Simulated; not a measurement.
# Pb3Cr3Cu4Fe8As8, r2SCAN: a self-consistent calculation at fixed positions

Program: an electronic-structure code (development build), plane waves with its own PAW datasets. The cell is a stack of two films. It was generated, and needn't be a real material.

## Input

Lengths are in Å, energies in eV and positions fractional. Keys for the starting density, mixing and convergence are left out.

```yaml
crystal:
  lattice:
    - [3.533705, -0.010832, 0.008143]
    - [-0.001783, -3.525571, -0.029096]
    - [0.080063, 0.28579, 34.782198]
  atoms:
    - { symbol: Pb, position: [0.178931, 0.615942, 0.024417] }
    - { symbol: Pb, position: [0.179764, 0.618547, 0.120836] }
    - { symbol: Pb, position: [0.198155, 0.613511, 0.217057] }
    - { symbol: Cr, position: [0.683549, 0.126638, 0.071862] }
    - { symbol: Cr, position: [0.680535, 0.119597, 0.169474] }
    - { symbol: Cr, position: [0.679722, 0.130546, 0.266333] }
    - { symbol: Cu, position: [0.018547, 0.90976, 0.324521] }
    - { symbol: Cu, position: [0.513287, 0.4092, 0.498774] }
    - { symbol: Cu, position: [0.016236, 0.898237, 0.673989] }
    - { symbol: Cu, position: [0.511174, 0.400732, 0.848561] }
    - { symbol: Fe, position: [0.035748, 0.410067, 0.412199] }
    - { symbol: Fe, position: [0.529228, 0.915336, 0.585117] }
    - { symbol: Fe, position: [0.024863, 0.397305, 0.760469] }
    - { symbol: Fe, position: [0.533142, 0.905257, 0.933779] }
    - { symbol: Fe, position: [0.52598, 0.907364, 0.411799] }
    - { symbol: Fe, position: [0.029798, 0.410145, 0.586788] }
    - { symbol: Fe, position: [0.519744, 0.920745, 0.760714] }
    - { symbol: Fe, position: [0.01352, 0.400397, 0.937172] }
    - { symbol: As, position: [0.032344, 0.904355, 0.447963] }
    - { symbol: As, position: [0.513352, 0.413045, 0.6221] }
    - { symbol: As, position: [0.01509, 0.910419, 0.798285] }
    - { symbol: As, position: [0.523608, 0.401321, 0.971621] }
    - { symbol: As, position: [0.521731, 0.403912, 0.375128] }
    - { symbol: As, position: [0.018853, 0.918311, 0.547998] }
    - { symbol: As, position: [0.518712, 0.411443, 0.72569] }
    - { symbol: As, position: [0.01468, 0.906796, 0.900111] }
kpoints:
  mp_grid: { grid: [5, 5, 1], shift: [0.0, 0.0, 0.5] }
magnetization:
  spin_polarized: false
scf:
  occupations: { method: fermi_dirac }
  lower_state_search: "off"
hamiltonian:
  pseudopotentials: { kind: paw }
  xc: r2scan
basis:
  ecutwfc: 500
```

## Result

- Free energy: -147214.7811 eV per cell, -5662.1070 eV per atom (its zero depends on the PAW datasets)
- Energy extrapolated to zero smearing: -147214.2566 eV per cell
- Valence electrons: 408
- k-points at the start of the run: 13
- Spin: not polarised

Electrons near each atom are the smooth valence density's integral over a sphere (radii in Å: Pb 1.40, Cr 1.40, Cu 1.40, Fe 1.40, As 1.40). The spheres may overlap, only waves up to 11 Å⁻¹ are summed, and the values aren't ionic charges.

| Atom | Electrons |
|---|---|
| Pb 1 | 12.27 |
| Pb 2 | 12.12 |
| Pb 3 | 12.10 |
| Cr 4 | 12.97 |
| Cr 5 | 12.96 |
| Cr 6 | 12.81 |
| Cu 7 | 18.12 |
| Cu 8 | 17.97 |
| Cu 9 | 17.96 |
| Cu 10 | 17.96 |
| Fe 11 | 16.92 |
| Fe 12 | 16.86 |
| Fe 13 | 16.94 |
| Fe 14 | 17.01 |
| Fe 15 | 16.92 |
| Fe 16 | 16.86 |
| Fe 17 | 16.93 |
| Fe 18 | 17.02 |
| As 19 | 14.96 |
| As 20 | 14.95 |
| As 21 | 14.81 |
| As 22 | 15.29 |
| As 23 | 14.86 |
| As 24 | 14.78 |
| As 25 | 15.05 |
| As 26 | 15.02 |

Long-wave Fourier components of the smooth valence density, as its integral over the cell times exp(-iG·r), in electrons:

| h k l | d, Å | Re | Im |
|---|---|---|---|
| 0 0 1 | 34.778 | -24.5 | 41.7 |
| 0 0 2 | 17.389 | 15.8 | 26.2 |
| 0 0 3 | 11.593 | 4.15 | -1.55 |
| 0 0 4 | 8.695 | -9.10 | 17.1 |
| 0 0 5 | 6.956 | 31.1 | 42.1 |
| 0 0 6 | 5.796 | -67.2 | 17.7 |
| 0 0 7 | 4.968 | -3.12 | -9.84 |
| 0 0 8 | 4.347 | -19.7 | -7.17 |
| 0 0 9 | 3.864 | -16.9 | 10.6 |
| 1 0 0 | 3.534 | -2.72 | 3.14 |
| 0 1 0 | 3.525 | 3.91 | -6.95 |
| 1 0 1 | 3.517 | -2.24 | -2.66 |
| 1 0 -1 | 3.514 | -12.7 | 6.16 |
| 0 1 -1 | 3.513 | -10.3 | 6.50 |

This state isn't known to be the ground state.
